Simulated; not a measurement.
# Ta2Sb4K2, r2SCAN: a self-consistent calculation at fixed positions

Program: an electronic-structure code (development build), plane waves with its own PAW datasets. The cell is a known structure type with other elements put in, at an estimated volume. It was generated, and needn't be a real material.

## Input

Lengths are in Å, energies in eV and positions fractional. Keys for the starting density, mixing and convergence are left out.

```yaml
crystal:
  lattice:
    - [0.0, 4.605202, 0.0]
    - [4.605202, 0.0, 0.0]
    - [2.302601, 2.302601, -12.372032]
  atoms:
    - { symbol: Ta, position: [0.75, 0.25, 0.5] }
    - { symbol: Ta, position: [0.25, 0.75, 0.5] }
    - { symbol: Sb, position: [0.5, 0.0, 0.0] }
    - { symbol: Sb, position: [0.0, 0.5, 0.0] }
    - { symbol: Sb, position: [0.3179, 0.3179, 0.3642] }
    - { symbol: Sb, position: [0.6821, 0.6821, 0.6358] }
    - { symbol: K, position: [0.1123, 0.1123, 0.7754] }
    - { symbol: K, position: [0.8877, 0.8877, 0.2246] }
kpoints:
  mp_grid: { grid: [4, 4, 2], shift: [0.0, 0.0, 0.5] }
magnetization:
  spin_polarized: false
scf:
  occupations: { method: cold, width: 0.2865 }
  lower_state_search: "off"
hamiltonian:
  pseudopotentials: { kind: paw }
  xc: r2scan
basis:
  ecutwfc: 500
```

## Result

- Free energy: -48970.2517 eV per cell, -6121.2815 eV per atom (its zero depends on the PAW datasets)
- Energy extrapolated to zero smearing: -48970.2428 eV per cell
- Valence electrons: 104
- k-points at the start of the run: 10
- Spin: not polarised

Electrons near each atom are the smooth valence density's integral over a sphere (radii in Å: Ta 1.40, Sb 1.40, K 1.40). The spheres may overlap, only waves up to 11 Å⁻¹ are summed, and the values aren't ionic charges.

| Atom | Electrons |
|---|---|
| Ta 1 | 10.95 |
| Ta 2 | 10.95 |
| Sb 3 | 12.93 |
| Sb 4 | 12.93 |
| Sb 5 | 13.28 |
| Sb 6 | 13.28 |
| K 7 | 7.84 |
| K 8 | 7.84 |

Long-wave Fourier components of the smooth valence density, as its integral over the cell times exp(-iG·r), in electrons:

| h k l | d, Å | Re | Im |
|---|---|---|---|
| 0 0 1 | 12.372 | -12.2 | 0.00 |
| 0 0 2 | 6.186 | 29.8 | 0.00 |
| 0 1 0 | 4.527 | 0.50 | 0.00 |
| 0 1 1 | 4.527 | 0.50 | 0.00 |
| 1 0 0 | 4.527 | 0.50 | 0.00 |
| 1 0 1 | 4.527 | 0.50 | 0.00 |
| 0 0 3 | 4.124 | 17.0 | 0.00 |
| 0 1 2 | 4.021 | 14.4 | 0.00 |
| 0 1 -1 | 4.021 | 14.4 | 0.00 |
| 1 0 2 | 4.021 | 14.4 | 0.00 |
| 1 0 -1 | 4.021 | 14.4 | 0.00 |
| 0 1 3 | 3.371 | -26.7 | 0.00 |
| 0 1 -2 | 3.371 | -26.7 | 0.00 |
| 1 0 3 | 3.371 | -26.7 | 0.00 |

This state isn't known to be the ground state.
